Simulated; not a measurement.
# LuBi2O4Br, ωPBEh: a self-consistent calculation at fixed positions

Program: an electronic-structure code (development build), plane waves with its own PAW datasets. The cell matches entry 1526531 of the Crystallography Open Database, at 1.044 times its volume per atom.

## Input

Lengths are in Å, energies in eV and positions fractional. Keys for the starting density, mixing and convergence are left out.

```yaml
crystal:
  lattice:
    - [3.896501, 0.0, 0.0]
    - [0.0, 3.896501, 0.0]
    - [0.0, 0.0, 9.252263]
  atoms:
    - { symbol: Lu, position: [0.0, 0.0, 0.0] }
    - { symbol: Bi, position: [0.5, 0.5, 0.7293] }
    - { symbol: Bi, position: [0.5, 0.5, 0.2707] }
    - { symbol: O, position: [0.5, 0.0, 0.854] }
    - { symbol: O, position: [0.0, 0.5, 0.854] }
    - { symbol: O, position: [0.5, 0.0, 0.146] }
    - { symbol: O, position: [0.0, 0.5, 0.146] }
    - { symbol: Br, position: [0.0, 0.0, 0.5] }
kpoints:
  mp_grid: { grid: [3, 3, 1], shift: [0, 0, 0] }
magnetization:
  spin_polarized: false
scf:
  occupations: { method: fermi_dirac, width: 0.0149 }
hamiltonian:
  pseudopotentials: { kind: paw }
  xc: wpbeh
basis:
  ecutwfc: 420
```

## Result

The hybrid ran on the mesh above. Its free energy and density were then corrected to a 5×5×2 mesh, by adding the change that a PBE run showed between the two meshes.

- Free energy: -44559.0537 eV per cell, -5569.8817 eV per atom (its zero depends on the PAW datasets)
- Valence electrons: 86
- k-points at the start of the run: 3
- Spin: not polarised

Electrons near each atom are the smooth valence density's integral over a sphere (radii in Å: Lu 1.40, Bi 1.40, O 0.95, Br 1.40). The spheres may overlap, only waves up to 11 Å⁻¹ are summed, and the values aren't ionic charges.

| Atom | Electrons |
|---|---|
| Lu 1 | 22.83 |
| Bi 2 | 12.64 |
| Bi 3 | 12.64 |
| O 4 | 5.71 |
| O 5 | 5.71 |
| O 6 | 5.71 |
| O 7 | 5.71 |
| Br 8 | 6.08 |

Long-wave Fourier components of the smooth valence density, as its integral over the cell times exp(-iG·r), in electrons:

| h k l | d, Å | Re | Im |
|---|---|---|---|
| 0 0 1 | 9.252 | 28.0 | 0.00 |
| 0 0 2 | 4.626 | -1.10 | 0.00 |
| 0 1 0 | 3.897 | 4.20 | 0.00 |
| 1 0 0 | 3.897 | 4.20 | 0.00 |
| 0 1 1 | 3.591 | 17.5 | 0.00 |
| 0 1 -1 | 3.591 | 17.5 | 0.00 |
| 1 0 1 | 3.591 | 17.5 | 0.00 |
| 1 0 -1 | 3.591 | 17.5 | 0.00 |
| 0 0 3 | 3.084 | 3.46 | 0.00 |
| 0 1 2 | 2.980 | 35.0 | 0.00 |
| 0 1 -2 | 2.980 | 35.0 | 0.00 |
| 1 0 2 | 2.980 | 35.0 | 0.00 |
| 1 0 -2 | 2.980 | 35.0 | 0.00 |
| 1 1 0 | 2.755 | 15.8 | 0.00 |

This state isn't known to be the ground state.
